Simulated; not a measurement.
# MgPb2F6, a composed functional: a self-consistent calculation at fixed positions

Program: an electronic-structure code (development build), plane waves with its own PAW datasets. The cell is a known structure type with other elements put in, at an estimated volume. It was generated, and needn't be a real material.

## Input

Lengths are in Å, energies in eV and positions fractional. Keys for the starting density, mixing and convergence are left out.

```yaml
crystal:
  lattice:
    - [0.0, 4.221057, 4.221057]
    - [4.221057, 0.0, 4.221057]
    - [4.221057, 4.221057, 0.0]
  atoms:
    - { symbol: Mg, position: [0.0, 0.0, 0.0] }
    - { symbol: Pb, position: [0.25, 0.25, 0.25] }
    - { symbol: Pb, position: [0.75, 0.75, 0.75] }
    - { symbol: F, position: [0.8, 0.2, 0.2] }
    - { symbol: F, position: [0.2, 0.8, 0.2] }
    - { symbol: F, position: [0.2, 0.8, 0.8] }
    - { symbol: F, position: [0.8, 0.2, 0.8] }
    - { symbol: F, position: [0.2, 0.2, 0.8] }
    - { symbol: F, position: [0.8, 0.8, 0.2] }
kpoints:
  mp_grid: { grid: [2, 2, 2], shift: [0, 0, 0] }
magnetization:
  spin_polarized: false
scf:
  occupations: { method: fermi_dirac, width: 0.0183 }
hamiltonian:
  pseudopotentials: { kind: paw }
  xc: { exchange: pbe, correlation: pbe, exx: { coeff: 0.119 } }
basis:
  ecutwfc: 420
```

## Result

The hybrid ran on the mesh above. Its free energy and density were then corrected to a 4×4×4 mesh, by adding the change that a PBE run showed between the two meshes.

- Free energy: -30588.6045 eV per cell, -3398.7338 eV per atom (its zero depends on the PAW datasets)
- Valence electrons: 80
- k-points at the start of the run: 3
- Spin: not polarised

Electrons near each atom are the smooth valence density's integral over a sphere (radii in Å: Mg 1.40, Pb 1.40, F 0.96). The spheres may overlap, only waves up to 11 Å⁻¹ are summed, and the values aren't ionic charges.

| Atom | Electrons |
|---|---|
| Mg 1 | 14.72 |
| Pb 2 | 11.52 |
| Pb 3 | 11.52 |
| F 4 | 6.77 |
| F 5 | 6.77 |
| F 6 | 6.77 |
| F 7 | 6.77 |
| F 8 | 6.77 |
| F 9 | 6.77 |

Long-wave Fourier components of the smooth valence density, as its integral over the cell times exp(-iG·r), in electrons:

| h k l | d, Å | Re | Im |
|---|---|---|---|
| 0 0 1 | 4.874 | 20.5 | 0.00 |
| 0 1 0 | 4.874 | 20.5 | 0.00 |
| 1 0 0 | 4.874 | 20.5 | 0.00 |
| 1 1 1 | 4.874 | 20.5 | 0.00 |
| 0 1 1 | 4.221 | 4.14 | 0.00 |
| 1 0 1 | 4.221 | 4.14 | 0.00 |
| 1 1 0 | 4.221 | 4.14 | 0.00 |
| 0 1 -1 | 2.985 | 15.0 | 0.00 |
| 1 0 -1 | 2.985 | 15.0 | 0.00 |
| 1 1 2 | 2.985 | 15.0 | 0.00 |
| 1 2 1 | 2.985 | 15.0 | 0.00 |
| 1 -1 0 | 2.985 | 15.0 | 0.00 |
| 2 1 1 | 2.985 | 15.0 | 0.00 |
| 0 1 2 | 2.545 | 4.71 | 0.00 |

This state isn't known to be the ground state.
